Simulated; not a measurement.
# Te2K4Cl12, r2SCAN: a self-consistent calculation at fixed positions

Program: an electronic-structure code (development build), plane waves with its own PAW datasets. The cell is strained, with displaced atoms. It was generated, and needn't be a real material.

## Input

Lengths are in Å, energies in eV and positions fractional. Keys for the starting density, mixing and convergence are left out.

```yaml
crystal:
  lattice:
    - [-3.55485, 3.600105, 5.093616]
    - [7.188604, -0.000809, 0.056365]
    - [3.553233, 10.866377, -5.141472]
  atoms:
    - { symbol: Te, position: [0.006807, 0.994882, 0.993705] }
    - { symbol: Te, position: [0.500706, 0.980162, 0.498556] }
    - { symbol: K, position: [0.361029, 0.769898, 0.884566] }
    - { symbol: K, position: [0.871409, 0.73639, 0.386179] }
    - { symbol: K, position: [0.126183, 0.248927, 0.596732] }
    - { symbol: K, position: [0.624867, 0.244486, 0.126799] }
    - { symbol: Cl, position: [0.392416, 0.286775, 0.871638] }
    - { symbol: Cl, position: [0.88437, 0.252011, 0.367159] }
    - { symbol: Cl, position: [0.181625, 0.780429, 0.61774] }
    - { symbol: Cl, position: [0.653894, 0.782046, 0.121348] }
    - { symbol: Cl, position: [0.080616, 0.195827, 0.133984] }
    - { symbol: Cl, position: [0.561813, 0.220215, 0.62873] }
    - { symbol: Cl, position: [0.111164, 0.704982, 0.150128] }
    - { symbol: Cl, position: [0.603628, 0.745572, 0.613708] }
    - { symbol: Cl, position: [0.411864, 0.742452, 0.387034] }
    - { symbol: Cl, position: [0.870759, 0.789643, 0.87697] }
    - { symbol: Cl, position: [0.369794, 0.245025, 0.378929] }
    - { symbol: Cl, position: [0.81911, 0.196632, 0.863607] }
kpoints:
  mp_grid: { grid: [3, 3, 2], shift: [0.5, 0.0, 0.5] }
magnetization:
  spin_polarized: false
scf:
  occupations: { method: fermi_dirac }
  lower_state_search: "off"
hamiltonian:
  pseudopotentials: { kind: paw }
  xc: r2scan
basis:
  ecutwfc: 500
```

## Result

- Free energy: -33185.3517 eV per cell, -1843.6306 eV per atom (its zero depends on the PAW datasets)
- Energy extrapolated to zero smearing: -33185.3516 eV per cell
- Valence electrons: 152
- k-points at the start of the run: 9
- Spin: not polarised

Electrons near each atom are the smooth valence density's integral over a sphere (radii in Å: Te 1.40, K 1.40, Cl 1.28). The spheres may overlap, only waves up to 11 Å⁻¹ are summed, and the values aren't ionic charges.

| Atom | Electrons |
|---|---|
| Te 1 | 13.94 |
| Te 2 | 14.14 |
| K 3 | 7.78 |
| K 4 | 7.77 |
| K 5 | 7.78 |
| K 6 | 7.77 |
| Cl 7 | 6.18 |
| Cl 8 | 6.21 |
| Cl 9 | 6.34 |
| Cl 10 | 6.22 |
| Cl 11 | 6.24 |
| Cl 12 | 6.23 |
| Cl 13 | 6.14 |
| Cl 14 | 6.30 |
| Cl 15 | 6.27 |
| Cl 16 | 6.34 |
| Cl 17 | 6.21 |
| Cl 18 | 6.16 |

Long-wave Fourier components of the smooth valence density, as its integral over the cell times exp(-iG·r), in electrons:

| h k l | d, Å | Re | Im |
|---|---|---|---|
| 0 0 1 | 11.863 | -3.11 | -1.48 |
| 1 0 0 | 6.171 | -3.87 | 0.23 |
| 0 1 1 | 6.162 | 2.28 | 2.48 |
| 1 -1 0 | 6.113 | 0.84 | 3.33 |
| 0 1 0 | 5.932 | 32.6 | 1.83 |
| 0 0 2 | 5.931 | 29.4 | 1.92 |
| 1 0 1 | 5.895 | 30.9 | -0.78 |
| 1 -1 -1 | 5.846 | 23.3 | -3.22 |
| 1 0 -1 | 5.133 | 19.3 | 10.1 |
| 1 -1 1 | 5.099 | 19.4 | -2.03 |
| 0 1 2 | 5.098 | 19.8 | 4.01 |
| 0 1 -1 | 4.729 | 2.72 | -3.90 |
| 1 0 2 | 4.688 | -4.35 | -1.76 |
| 1 -1 -2 | 4.663 | 4.02 | -0.07 |

This state isn't known to be the ground state.
